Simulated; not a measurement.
# TiO, PBE with spin-orbit coupling: a self-consistent calculation at fixed positions

Program: an electronic-structure code (development build), plane waves with its own PAW datasets. The cell is a known structure type with other elements put in, at an estimated volume. It was generated, and needn't be a real material.

## Input

Lengths are in Å, energies in eV and positions fractional. Keys for the starting density, mixing and convergence are left out.

```yaml
crystal:
  lattice:
    - [0.0, 2.256391, 2.256391]
    - [2.256391, 0.0, 2.256391]
    - [2.256391, 2.256391, 0.0]
  atoms:
    - { symbol: Ti, position: [0.0, 0.0, 0.0], spin: 1, spin_axis: [0.70711, 0.70711, 0.0] }
    - { symbol: O, position: [0.5, 0.5, 0.5] }
kpoints:
  mp_grid: { grid: [7, 7, 7], shift: [0.0, 0.0, 0.0] }
magnetization:
  noncollinear: true
  spin_orbit: true
scf:
  occupations: { method: fermi_dirac, width: 0.0328 }
hamiltonian:
  pseudopotentials: { kind: paw_fr }
  xc: pbe
basis:
  ecutwfc: 420
```

## Result

- Free energy: -3068.9889 eV per cell, -1534.4945 eV per atom (its zero depends on the PAW datasets)
- Energy extrapolated to zero smearing: -3068.9884 eV per cell
- Valence electrons: 18
- k-points at the start of the run: 64
- Spin: spinor wavefunctions, with every site's spin moment under 0.01 μB

Electrons near each atom are the smooth valence density's integral over a sphere (radii in Å: Ti 1.40, O 0.95). The spheres may overlap, only waves up to 11 Å⁻¹ are summed, and the values aren't ionic charges.

| Atom | Electrons |
|---|---|
| Ti 1 | 10.93 |
| O 2 | 5.66 |

Long-wave Fourier components of the smooth valence density, as its integral over the cell times exp(-iG·r), in electrons:

| h k l | d, Å | Re | Im |
|---|---|---|---|
| 0 0 1 | 2.606 | 2.48 | 0.00 |
| 0 1 0 | 2.606 | 2.48 | 0.00 |
| 1 0 0 | 2.606 | 2.48 | 0.00 |
| 1 1 1 | 2.606 | 2.48 | 0.00 |
| 0 1 1 | 2.256 | 9.08 | 0.00 |
| 1 0 1 | 2.256 | 9.08 | 0.00 |
| 1 1 0 | 2.256 | 9.08 | 0.00 |
| 0 1 -1 | 1.595 | 5.46 | 0.00 |
| 1 0 -1 | 1.595 | 5.46 | 0.00 |
| 1 1 2 | 1.595 | 5.46 | 0.00 |
| 1 2 1 | 1.595 | 5.46 | 0.00 |
| 1 -1 0 | 1.595 | 5.46 | 0.00 |
| 2 1 1 | 1.595 | 5.46 | 0.00 |
| 0 1 2 | 1.361 | 0.99 | 0.00 |

This state isn't known to be the ground state.
